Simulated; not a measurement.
# ErLuS2, a composed functional: a self-consistent calculation at fixed positions

Program: an electronic-structure code (development build), plane waves with its own PAW datasets. The cell is a known structure type with other elements put in, at an estimated volume. It was generated, and needn't be a real material.

## Input

Lengths are in Å, energies in eV and positions fractional. Keys for the starting density, mixing and convergence are left out.

```yaml
crystal:
  lattice:
    - [3.88379223, 0.0, 0.0]
    - [-1.94189561, 3.36346408, 0.0]
    - [-1.94189561, 1.12115469, 6.89335416]
  atoms:
    - { symbol: Er, position: [0.5, 0.5, 0.5] }
    - { symbol: Lu, position: [0.0, 0.0, 0.0] }
    - { symbol: S, position: [0.23536, 0.76464, 0.70608] }
    - { symbol: S, position: [0.76464, 0.23536, 0.29392] }
kpoints:
  mp_grid: { grid: [5, 5, 3], shift: [0.0, 0.0, 0.0] }
magnetization:
  spin_polarized: false
scf:
  occupations: { method: methfessel_paxton, width: 0.0875 }
  lower_state_search: "off"
hamiltonian:
  pseudopotentials: { kind: paw }
  xc: { exchange: rpw86, correlation: lyp }
basis:
  ecutwfc: 420
```

## Result

- Free energy: -28776.8498 eV per cell, -7194.2124 eV per atom (its zero depends on the PAW datasets)
- Energy extrapolated to zero smearing: -28776.8467 eV per cell
- Valence electrons: 59
- k-points at the start of the run: 24
- Spin: not polarised

Electrons near each atom are the smooth valence density's integral over a sphere (radii in Å: Er 1.40, Lu 1.40, S 1.32). The spheres may overlap, only waves up to 11 Å⁻¹ are summed, and the values aren't ionic charges.

| Atom | Electrons |
|---|---|
| Er 1 | 20.22 |
| Lu 2 | 22.71 |
| S 3 | 5.50 |
| S 4 | 5.50 |

Long-wave Fourier components of the smooth valence density, as its integral over the cell times exp(-iG·r), in electrons:

| h k l | d, Å | Re | Im |
|---|---|---|---|
| 0 0 2 | 3.447 | 28.6 | 0.00 |
| 0 1 0 | 3.320 | 3.13 | 0.00 |
| 1 0 0 | 3.320 | 3.13 | 0.00 |
| 1 -1 -1 | 3.320 | 3.13 | 0.00 |
| 0 1 1 | 3.199 | 27.0 | 0.00 |
| 1 0 -1 | 3.199 | 27.0 | 0.00 |
| 1 -1 0 | 3.199 | 27.0 | 0.00 |
| 0 1 -1 | 2.819 | 35.0 | 0.00 |
| 1 0 1 | 2.819 | 35.0 | 0.00 |
| 1 -1 -2 | 2.819 | 35.0 | 0.00 |
| 0 1 2 | 2.610 | 4.30 | 0.00 |
| 1 0 -2 | 2.610 | 4.30 | 0.00 |
| 1 -1 1 | 2.610 | 4.31 | 0.00 |
| 0 0 3 | 2.298 | 4.60 | 0.00 |

This state isn't known to be the ground state.
